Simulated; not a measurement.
# S4Ta2Na2, PBE: a self-consistent calculation at fixed positions

Program: an electronic-structure code (development build), plane waves with its own PAW datasets. The cell is a known structure type with other elements put in, then strained and with its atoms displaced. It was generated, and needn't be a real material.

## Input

Lengths are in Å, energies in eV and positions fractional. Keys for the starting density, mixing and convergence are left out.

```yaml
crystal:
  lattice:
    - [1.788436, 2.899461, 0.048795]
    - [-1.664103, 2.827678, 0.017674]
    - [0.134248, 0.165544, 15.450253]
  atoms:
    - { symbol: S, position: [0.363425, 0.327026, 0.14792] }
    - { symbol: S, position: [0.645007, 0.673695, 0.637782] }
    - { symbol: S, position: [0.325553, 0.311664, 0.357355] }
    - { symbol: S, position: [0.643867, 0.653227, 0.857467] }
    - { symbol: Ta, position: [0.982624, 0.973867, 0.258478] }
    - { symbol: Ta, position: [0.008304, 0.960466, 0.756121] }
    - { symbol: Na, position: [0.00973, 0.008834, 0.995395] }
    - { symbol: Na, position: [0.979438, 0.997382, 0.500635] }
kpoints:
  mp_grid: { grid: [6, 6, 2], shift: [0.0, 0.5, 0.5] }
magnetization:
  spin_polarized: false
scf:
  occupations: { method: fermi_dirac }
  lower_state_search: "off"
hamiltonian:
  pseudopotentials: { kind: paw }
  xc: pbe
basis:
  ecutwfc: 420
```

## Result

- Free energy: -26454.1335 eV per cell, -3306.7667 eV per atom (its zero depends on the PAW datasets)
- Energy extrapolated to zero smearing: -26454.1250 eV per cell
- Valence electrons: 68
- k-points at the start of the run: 36
- Spin: not polarised

Electrons near each atom are the smooth valence density's integral over a sphere (radii in Å: S 1.32, Ta 1.40, Na 1.40). The spheres may overlap, only waves up to 11 Å⁻¹ are summed, and the values aren't ionic charges.

| Atom | Electrons |
|---|---|
| S 1 | 5.40 |
| S 2 | 5.36 |
| S 3 | 5.56 |
| S 4 | 5.54 |
| Ta 5 | 11.20 |
| Ta 6 | 11.09 |
| Na 7 | 8.26 |
| Na 8 | 8.29 |

Long-wave Fourier components of the smooth valence density, as its integral over the cell times exp(-iG·r), in electrons:

| h k l | d, Å | Re | Im |
|---|---|---|---|
| 0 0 1 | 15.446 | -0.49 | 0.06 |
| 0 0 2 | 7.723 | -11.0 | 2.52 |
| 0 0 3 | 5.149 | 0.02 | 1.52 |
| 0 0 4 | 3.861 | 17.3 | -2.31 |
| 0 0 5 | 3.089 | 0.30 | 1.41 |
| 1 0 0 | 3.011 | 20.1 | 0.62 |
| 1 0 1 | 2.970 | -5.76 | -1.02 |
| 1 0 -1 | 2.941 | 5.01 | -1.12 |
| 0 1 0 | 2.901 | 20.7 | 2.02 |
| 1 1 0 | 2.861 | 20.7 | 2.63 |
| 0 1 -1 | 2.853 | 6.68 | -0.27 |
| 0 1 1 | 2.849 | -7.36 | -0.66 |
| 1 0 2 | 2.831 | 2.47 | 2.26 |
| 1 1 1 | 2.824 | 7.55 | -0.72 |

This state isn't known to be the ground state.
